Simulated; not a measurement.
# Ga2Br2F8, PBE: a self-consistent calculation at fixed positions

Program: an electronic-structure code (development build), plane waves with its own PAW datasets. The cell is a known structure type with other elements put in, then strained and with its atoms displaced. It was generated, and needn't be a real material.

## Input

Lengths are in Å, energies in eV and positions fractional. Keys for the starting density, mixing and convergence are left out.

```yaml
crystal:
  lattice:
    - [-0.080348, 5.816121, -0.070143]
    - [5.70918, -0.080348, -0.009141]
    - [2.822635, 2.930958, -5.236448]
  atoms:
    - { symbol: Ga, position: [0.052002, 0.034923, 0.953936] }
    - { symbol: Ga, position: [0.503295, 0.49162, 0.977002] }
    - { symbol: Br, position: [0.733095, 0.231543, 0.501209] }
    - { symbol: Br, position: [0.229503, 0.748596, 0.497716] }
    - { symbol: F, position: [0.805363, 0.287357, 0.668492] }
    - { symbol: F, position: [0.331138, 0.501598, 0.687209] }
    - { symbol: F, position: [0.492787, 0.004354, 0.689017] }
    - { symbol: F, position: [0.992935, 0.810383, 0.72484] }
    - { symbol: F, position: [0.703922, 0.496758, 0.328295] }
    - { symbol: F, position: [0.1908, 0.695699, 0.333606] }
    - { symbol: F, position: [0.035989, 0.176237, 0.299235] }
    - { symbol: F, position: [0.531083, 0.04376, 0.267082] }
kpoints:
  mp_grid: { grid: [4, 4, 4], shift: [0.5, 0.5, 0.5] }
magnetization:
  spin_polarized: false
scf:
  occupations: { method: fermi_dirac }
  lower_state_search: "off"
hamiltonian:
  pseudopotentials: { kind: paw }
  xc: pbe
basis:
  ecutwfc: 420
```

## Result

- Free energy: -19561.9053 eV per cell, -1630.1588 eV per atom (its zero depends on the PAW datasets)
- Energy extrapolated to zero smearing: -19561.8028 eV per cell
- Valence electrons: 96
- k-points at the start of the run: 32
- Spin: not polarised

Electrons near each atom are the smooth valence density's integral over a sphere (radii in Å: Ga 1.40, Br 1.40, F 0.96). The spheres may overlap, only waves up to 11 Å⁻¹ are summed, and the values aren't ionic charges.

| Atom | Electrons |
|---|---|
| Ga 1 | 11.60 |
| Ga 2 | 11.58 |
| Br 3 | 11.78 |
| Br 4 | 10.50 |
| F 5 | 6.99 |
| F 6 | 6.79 |
| F 7 | 7.03 |
| F 8 | 6.83 |
| F 9 | 6.94 |
| F 10 | 7.19 |
| F 11 | 6.78 |
| F 12 | 6.74 |

Long-wave Fourier components of the smooth valence density, as its integral over the cell times exp(-iG·r), in electrons:

| h k l | d, Å | Re | Im |
|---|---|---|---|
| 0 0 1 | 5.196 | -5.64 | 4.79 |
| 1 0 1 | 5.127 | 0.01 | -2.53 |
| 1 0 0 | 5.022 | -0.89 | -3.05 |
| 0 1 1 | 5.010 | 0.03 | -1.06 |
| 0 1 0 | 4.995 | 1.68 | -4.84 |
| 1 -1 0 | 4.131 | -0.38 | -4.07 |
| 1 1 1 | 4.017 | -4.40 | 0.78 |
| 1 -1 1 | 3.257 | 28.8 | 3.38 |
| 1 -1 -1 | 3.211 | 29.4 | -5.76 |
| 1 1 2 | 3.208 | 29.2 | 2.62 |
| 1 1 0 | 3.148 | 28.6 | -1.05 |
| 1 0 2 | 3.008 | 1.87 | 4.65 |
| 0 1 2 | 2.966 | -8.31 | -1.42 |
| 0 1 -1 | 2.956 | 3.30 | -1.97 |

This state isn't known to be the ground state.
